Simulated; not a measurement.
# Ga14Rb2, PBEsol: a self-consistent calculation at fixed positions

Program: an electronic-structure code (development build), plane waves with its own PAW datasets. The cell is disordered. It was generated, and needn't be a real material.

## Input

Lengths are in Å, energies in eV and positions fractional. Keys for the starting density, mixing and convergence are left out.

```yaml
crystal:
  lattice:
    - [6.743252, 0.701825, -0.750119]
    - [-1.013613, 8.161613, 1.30683]
    - [-0.437088, 0.388157, 6.948862]
  atoms:
    - { symbol: Ga, position: [0.878393, 0.050746, 0.500275] }
    - { symbol: Ga, position: [0.143417, 0.806099, 0.682471] }
    - { symbol: Ga, position: [0.060554, 0.881924, 0.016417] }
    - { symbol: Ga, position: [0.828264, 0.143909, 0.832401] }
    - { symbol: Ga, position: [0.451457, 0.376112, 0.550649] }
    - { symbol: Ga, position: [0.772728, 0.429255, 0.957149] }
    - { symbol: Ga, position: [0.786334, 0.737997, 0.48634] }
    - { symbol: Ga, position: [0.986952, 0.562104, 0.252989] }
    - { symbol: Ga, position: [0.301045, 0.503165, 0.816494] }
    - { symbol: Ga, position: [0.502006, 0.01533, 0.562851] }
    - { symbol: Rb, position: [0.181173, 0.220376, 0.190593] }
    - { symbol: Rb, position: [0.584374, 0.775925, 0.012682] }
    - { symbol: Ga, position: [0.940287, 0.436297, 0.631972] }
    - { symbol: Ga, position: [0.314098, 0.797285, 0.362041] }
    - { symbol: Ga, position: [0.215453, 0.12555, 0.724468] }
    - { symbol: Ga, position: [0.640114, 0.137752, 0.142391] }
kpoints:
  mp_grid: { grid: [3, 3, 3], shift: [0.0, 0.5, 0.5] }
magnetization:
  spin_polarized: false
scf:
  occupations: { method: methfessel_paxton, width: 0.0125 }
  lower_state_search: "off"
hamiltonian:
  pseudopotentials: { kind: paw }
  xc: pbesol
basis:
  ecutwfc: 420
```

## Result

- Free energy: -58835.9243 eV per cell, -3677.2453 eV per atom (its zero depends on the PAW datasets)
- Energy extrapolated to zero smearing: -58835.9243 eV per cell
- Valence electrons: 200
- k-points at the start of the run: 14
- Spin: not polarised

Electrons near each atom are the smooth valence density's integral over a sphere (radii in Å: Ga 1.40, Rb 1.40). The spheres may overlap, only waves up to 11 Å⁻¹ are summed, and the values aren't ionic charges.

| Atom | Electrons |
|---|---|
| Ga 1 | 12.00 |
| Ga 2 | 11.99 |
| Ga 3 | 11.86 |
| Ga 4 | 11.99 |
| Ga 5 | 11.70 |
| Ga 6 | 11.87 |
| Ga 7 | 11.84 |
| Ga 8 | 11.77 |
| Ga 9 | 11.82 |
| Ga 10 | 11.90 |
| Rb 11 | 7.52 |
| Rb 12 | 7.51 |
| Ga 13 | 11.94 |
| Ga 14 | 11.80 |
| Ga 15 | 11.89 |
| Ga 16 | 11.82 |

Long-wave Fourier components of the smooth valence density, as the integral over the cell of the density times exp(-iG·r), in electrons:

| h k l | d, Å | Re | Im |
|---|---|---|---|
| 0 1 0 | 8.126 | 12.0 | -2.66 |
| 1 0 0 | 6.727 | 20.0 | 2.58 |
| 0 0 1 | 6.715 | -17.2 | 24.0 |
| 0 1 1 | 5.830 | 8.31 | -10.3 |
| 1 0 -1 | 5.191 | -3.83 | 2.41 |
| 1 -1 0 | 5.183 | -19.1 | -9.30 |
| 1 1 0 | 5.180 | 8.65 | 8.00 |
| 1 -1 -1 | 4.749 | -0.37 | -11.5 |
| 0 1 -1 | 4.702 | -21.7 | -7.65 |
| 1 0 1 | 4.409 | 15.9 | 11.8 |
| 1 1 1 | 4.127 | 20.8 | 8.67 |
| 1 1 -1 | 4.077 | 14.7 | -22.1 |
| 0 2 0 | 4.063 | 9.62 | 0.29 |
| 0 2 1 | 3.865 | -10.0 | 14.8 |

This state isn't known to be the ground state.
